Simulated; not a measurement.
# O8Se2I2, a composed functional: a self-consistent calculation at fixed positions

Program: an electronic-structure code (development build), plane waves with its own PAW datasets. The cell is a known structure type with other elements put in, then strained and with its atoms displaced. It was generated, and needn't be a real material.

## Input

Lengths are in Å, energies in eV and positions fractional. Keys for the starting density, mixing and convergence are left out.

```yaml
crystal:
  lattice:
    - [5.120297, -0.045203, 0.022978]
    - [-0.045404, 5.085015, 0.033459]
    - [0.032072, 0.046496, 7.058251]
  atoms:
    - { symbol: O, position: [0.330534, 0.66486, 0.976517] }
    - { symbol: O, position: [0.664729, 0.161019, 0.512042] }
    - { symbol: Se, position: [0.654639, 0.70958, 0.999487] }
    - { symbol: Se, position: [0.320773, 0.239443, 0.494676] }
    - { symbol: O, position: [0.703498, 0.011479, 0.002265] }
    - { symbol: O, position: [0.322153, 0.533216, 0.531287] }
    - { symbol: I, position: [0.156776, 0.226962, 0.991309] }
    - { symbol: I, position: [0.82061, 0.744104, 0.496668] }
    - { symbol: O, position: [0.834359, 0.607738, 0.184895] }
    - { symbol: O, position: [0.78935, 0.596922, 0.828089] }
    - { symbol: O, position: [0.190679, 0.089307, 0.675264] }
    - { symbol: O, position: [0.200707, 0.093112, 0.312046] }
kpoints:
  mp_grid: { grid: [4, 4, 3], shift: [0.0, 0.0, 0.0] }
magnetization:
  spin_polarized: false
scf:
  occupations: { method: gaussian, width: 0.0583 }
  lower_state_search: "off"
hamiltonian:
  pseudopotentials: { kind: paw }
  xc: { exchange: { rpbe: 0.49, rpw86: 0.51 }, correlation: pbe }
basis:
  ecutwfc: 420
```

## Result

- Free energy: -30614.3105 eV per cell, -2551.1925 eV per atom (its zero depends on the PAW datasets)
- Energy extrapolated to zero smearing: -30614.3051 eV per cell
- Valence electrons: 114
- k-points at the start of the run: 26
- Spin: not polarised

Electrons near each atom are the smooth valence density's integral over a sphere (radii in Å: O 0.95, Se 1.40, I 1.40). The spheres may overlap, only waves up to 11 Å⁻¹ are summed, and the values aren't ionic charges.

| Atom | Electrons |
|---|---|
| O 1 | 5.69 |
| O 2 | 5.58 |
| Se 3 | 19.06 |
| Se 4 | 18.60 |
| O 5 | 5.90 |
| O 6 | 5.93 |
| I 7 | 14.79 |
| I 8 | 14.81 |
| O 9 | 5.71 |
| O 10 | 5.99 |
| O 11 | 5.81 |
| O 12 | 5.78 |

Long-wave Fourier components of the smooth valence density, as its integral over the cell times exp(-iG·r), in electrons:

| h k l | d, Å | Re | Im |
|---|---|---|---|
| 0 0 1 | 7.058 | 0.29 | 2.03 |
| 1 0 0 | 5.120 | -1.53 | -0.05 |
| 0 1 0 | 5.084 | -0.31 | 1.17 |
| 1 0 1 | 4.162 | 2.06 | 7.06 |
| 0 1 1 | 4.151 | -3.91 | 10.5 |
| 1 0 -1 | 4.126 | -0.18 | 10.4 |
| 0 1 -1 | 4.099 | -4.14 | 13.2 |
| 1 -1 0 | 3.640 | 43.8 | -3.97 |
| 1 1 0 | 3.576 | -38.6 | -8.87 |
| 0 0 2 | 3.529 | 52.0 | 1.23 |
| 1 -1 -1 | 3.239 | 0.81 | 20.3 |
| 1 -1 1 | 3.231 | -4.22 | 21.1 |
| 1 1 1 | 3.210 | 1.54 | -22.0 |
| 1 1 -1 | 3.170 | -0.05 | -27.3 |

This state isn't known to be the ground state.
